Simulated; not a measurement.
# PbNiF6, PBE: a self-consistent calculation at fixed positions

Program: an electronic-structure code (development build), plane waves with its own PAW datasets. The cell is strained, with displaced atoms. It was generated, and needn't be a real material.

## Input

Lengths are in Å, energies in eV and positions fractional. Keys for the starting density, mixing and convergence are left out.

```yaml
crystal:
  lattice:
    - [2.734384, 4.56553, -0.036983]
    - [-2.638461, 4.510149, -0.039421]
    - [-0.02979, -3.064734, 4.79288]
  atoms:
    - { symbol: Pb, position: [0.501748, 0.484396, 0.490667] }
    - { symbol: Ni, position: [0.998687, 0.994535, 0.990831] }
    - { symbol: F, position: [0.23514, 0.618587, 0.764141] }
    - { symbol: F, position: [0.916368, 0.226693, 0.748985] }
    - { symbol: F, position: [0.601085, 0.8805, 0.731038] }
    - { symbol: F, position: [0.777874, 0.3913, 0.239576] }
    - { symbol: F, position: [0.102568, 0.761993, 0.246206] }
    - { symbol: F, position: [0.391003, 0.083038, 0.22544] }
kpoints:
  mp_grid: { grid: [4, 4, 4], shift: [0.0, 0.0, 0.0] }
magnetization:
  spin_polarized: false
scf:
  occupations: { method: gaussian, width: 0.0237 }
  lower_state_search: "off"
hamiltonian:
  pseudopotentials: { kind: paw }
  xc: pbe
basis:
  ecutwfc: 420
```

## Result

- Free energy: -22593.2554 eV per cell, -2824.1569 eV per atom (its zero depends on the PAW datasets)
- Energy extrapolated to zero smearing: -22593.2543 eV per cell
- Valence electrons: 74
- k-points at the start of the run: 36
- Spin: not polarised

Electrons near each atom are the smooth valence density's integral over a sphere (radii in Å: Pb 1.40, Ni 1.38, F 0.96). The spheres may overlap, only waves up to 11 Å⁻¹ are summed, and the values aren't ionic charges.

| Atom | Electrons |
|---|---|
| Pb 1 | 12.00 |
| Ni 2 | 17.44 |
| F 3 | 6.65 |
| F 4 | 6.65 |
| F 5 | 6.68 |
| F 6 | 6.63 |
| F 7 | 6.65 |
| F 8 | 6.66 |

Long-wave Fourier components of the smooth valence density, as its integral over the cell times exp(-iG·r), in electrons:

| h k l | d, Å | Re | Im |
|---|---|---|---|
| 0 0 1 | 4.767 | 6.65 | 0.31 |
| 1 0 0 | 4.426 | 7.70 | -0.71 |
| 0 1 0 | 4.351 | 7.42 | 1.08 |
| 1 1 -1 | 4.345 | 6.98 | -0.79 |
| 1 0 -1 | 3.921 | 25.9 | -2.33 |
| 0 1 -1 | 3.874 | 26.2 | -0.54 |
| 1 1 0 | 3.802 | 25.8 | -0.95 |
| 1 1 -2 | 2.831 | 19.1 | -1.98 |
| 1 0 1 | 2.827 | 18.2 | -0.17 |
| 0 1 1 | 2.806 | 16.7 | 1.61 |
| 1 -1 0 | 2.686 | 4.22 | -0.29 |
| 2 1 -1 | 2.659 | 6.51 | 0.50 |
| 1 2 -1 | 2.612 | 2.25 | 0.70 |
| 1 0 -2 | 2.447 | 3.03 | -1.66 |

This state isn't known to be the ground state.
